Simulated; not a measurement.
# CdRb2Se2O6, PBE: a self-consistent calculation at fixed positions

Program: an electronic-structure code (development build), plane waves with its own PAW datasets. The cell is strained, with displaced atoms. It was generated, and needn't be a real material.

## Input

Lengths are in Å, energies in eV and positions fractional. Keys for the starting density, mixing and convergence are left out.

```yaml
crystal:
  lattice:
    - [5.993262, 0.020614, -0.017441]
    - [-2.978779, 5.015716, 0.003643]
    - [-3.010565, 1.658349, 6.646069]
  atoms:
    - { symbol: Cd, position: [0.992895, 0.992784, 0.010186] }
    - { symbol: Rb, position: [0.820701, 0.1868, 0.413305] }
    - { symbol: Rb, position: [0.193471, 0.815989, 0.575106] }
    - { symbol: Se, position: [0.631689, 0.371582, 0.890762] }
    - { symbol: Se, position: [0.394404, 0.61419, 0.149927] }
    - { symbol: O, position: [0.746034, 0.286358, 0.759001] }
    - { symbol: O, position: [0.751312, 0.711535, 0.782745] }
    - { symbol: O, position: [0.273823, 0.230765, 0.772569] }
    - { symbol: O, position: [0.289507, 0.81434, 0.216027] }
    - { symbol: O, position: [0.672997, 0.773215, 0.203019] }
    - { symbol: O, position: [0.236594, 0.259774, 0.220242] }
kpoints:
  mp_grid: { grid: [4, 4, 3], shift: [0.0, 0.5, 0.5] }
magnetization:
  spin_polarized: false
scf:
  occupations: { method: fermi_dirac }
  lower_state_search: "off"
hamiltonian:
  pseudopotentials: { kind: paw }
  xc: pbe
basis:
  ecutwfc: 420
```

## Result

- Free energy: -29127.0212 eV per cell, -2647.9110 eV per atom (its zero depends on the PAW datasets)
- Energy extrapolated to zero smearing: -29127.0211 eV per cell
- Valence electrons: 106
- k-points at the start of the run: 24
- Spin: not polarised

Electrons near each atom are the smooth valence density's integral over a sphere (radii in Å: Cd 1.40, Rb 1.40, Se 1.40, O 0.95). The spheres may overlap, only waves up to 11 Å⁻¹ are summed, and the values aren't ionic charges.

| Atom | Electrons |
|---|---|
| Cd 1 | 18.60 |
| Rb 2 | 7.46 |
| Rb 3 | 7.46 |
| Se 4 | 16.47 |
| Se 5 | 17.79 |
| O 6 | 5.69 |
| O 7 | 5.73 |
| O 8 | 5.61 |
| O 9 | 5.63 |
| O 10 | 6.25 |
| O 11 | 5.72 |

Long-wave Fourier components of the smooth valence density, as its integral over the cell times exp(-iG·r), in electrons:

| h k l | d, Å | Re | Im |
|---|---|---|---|
| 0 0 1 | 6.639 | 31.0 | -3.72 |
| 1 0 0 | 4.991 | -1.97 | 1.49 |
| 1 -1 -1 | 4.974 | -2.62 | 0.23 |
| 0 1 0 | 4.875 | 3.42 | -0.61 |
| 1 0 -1 | 4.595 | 16.6 | 0.09 |
| 1 -1 0 | 4.554 | 18.9 | -0.92 |
| 0 1 1 | 4.483 | 17.1 | -3.33 |
| 1 -1 -2 | 3.581 | -16.1 | -0.85 |
| 1 0 1 | 3.573 | -18.1 | 6.60 |
| 0 1 -1 | 3.541 | -16.1 | 3.11 |
| 0 0 2 | 3.320 | -8.34 | -3.77 |
| 1 0 -2 | 3.163 | 43.3 | 3.11 |
| 1 -1 1 | 3.140 | 46.6 | -3.91 |
| 0 1 2 | 3.119 | 39.8 | -3.78 |

This state isn't known to be the ground state.
